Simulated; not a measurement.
# HgO3, RPBE with spin-orbit coupling: a self-consistent calculation at fixed positions

Program: an electronic-structure code (development build), plane waves with its own PAW datasets. The cell is a known structure type with other elements put in, at an estimated volume. It was generated, and needn't be a real material.

## Input

Lengths are in Å, energies in eV and positions fractional. Keys for the starting density, mixing and convergence are left out.

```yaml
crystal:
  lattice:
    - [4.100768, 0.0, 0.0]
    - [0.0, 4.100768, 0.0]
    - [0.0, 0.0, 4.100768]
  atoms:
    - { symbol: Hg, position: [0.0, 0.0, 0.0] }
    - { symbol: O, position: [0.5, 0.0, 0.0] }
    - { symbol: O, position: [0.0, 0.5, 0.0] }
    - { symbol: O, position: [0.0, 0.0, 0.5] }
kpoints:
  mp_grid: { grid: [5, 5, 5], shift: [0.5, 0.5, 0.5] }
magnetization:
  noncollinear: true
  spin_orbit: true
scf:
  occupations: { method: fermi_dirac, width: 0.0164 }
hamiltonian:
  pseudopotentials: { kind: paw_fr }
  xc: rpbe
basis:
  ecutwfc: 420
```

## Result

- Free energy: -15564.0952 eV per cell, -3891.0238 eV per atom (its zero depends on the PAW datasets)
- Energy extrapolated to zero smearing: -15564.0910 eV per cell
- Valence electrons: 38
- k-points at the start of the run: 10
- Spin: spinor wavefunctions, with every site's spin moment under 0.01 μB

Electrons near each atom are the smooth valence density's integral over a sphere (radii in Å: Hg 1.40, O 0.95). The spheres may overlap, only waves up to 11 Å⁻¹ are summed, and the values aren't ionic charges.

| Atom | Electrons |
|---|---|
| Hg 1 | 18.97 |
| O 2 | 5.45 |
| O 3 | 5.45 |
| O 4 | 5.45 |

Long-wave Fourier components of the smooth valence density, as its integral over the cell times exp(-iG·r), in electrons:

| h k l | d, Å | Re | Im |
|---|---|---|---|
| 0 0 1 | 4.101 | 20.0 | 0.00 |
| 0 1 0 | 4.101 | 20.0 | 0.00 |
| 1 0 0 | 4.101 | 20.0 | 0.00 |
| 0 1 1 | 2.900 | 7.63 | 0.00 |
| 0 1 -1 | 2.900 | 7.63 | 0.00 |
| 1 0 1 | 2.900 | 7.63 | 0.00 |
| 1 0 -1 | 2.900 | 7.63 | 0.00 |
| 1 1 0 | 2.900 | 7.63 | 0.00 |
| 1 -1 0 | 2.900 | 7.63 | 0.00 |
| 1 1 1 | 2.368 | -0.97 | 0.00 |
| 1 1 -1 | 2.368 | -0.97 | 0.00 |
| 1 -1 1 | 2.368 | -0.97 | 0.00 |
| 1 -1 -1 | 2.368 | -0.97 | 0.00 |
| 0 0 2 | 2.050 | 17.2 | 0.00 |

A later search on this cell and these settings reached a state 100 meV per atom lower, so the state above isn't the ground state.
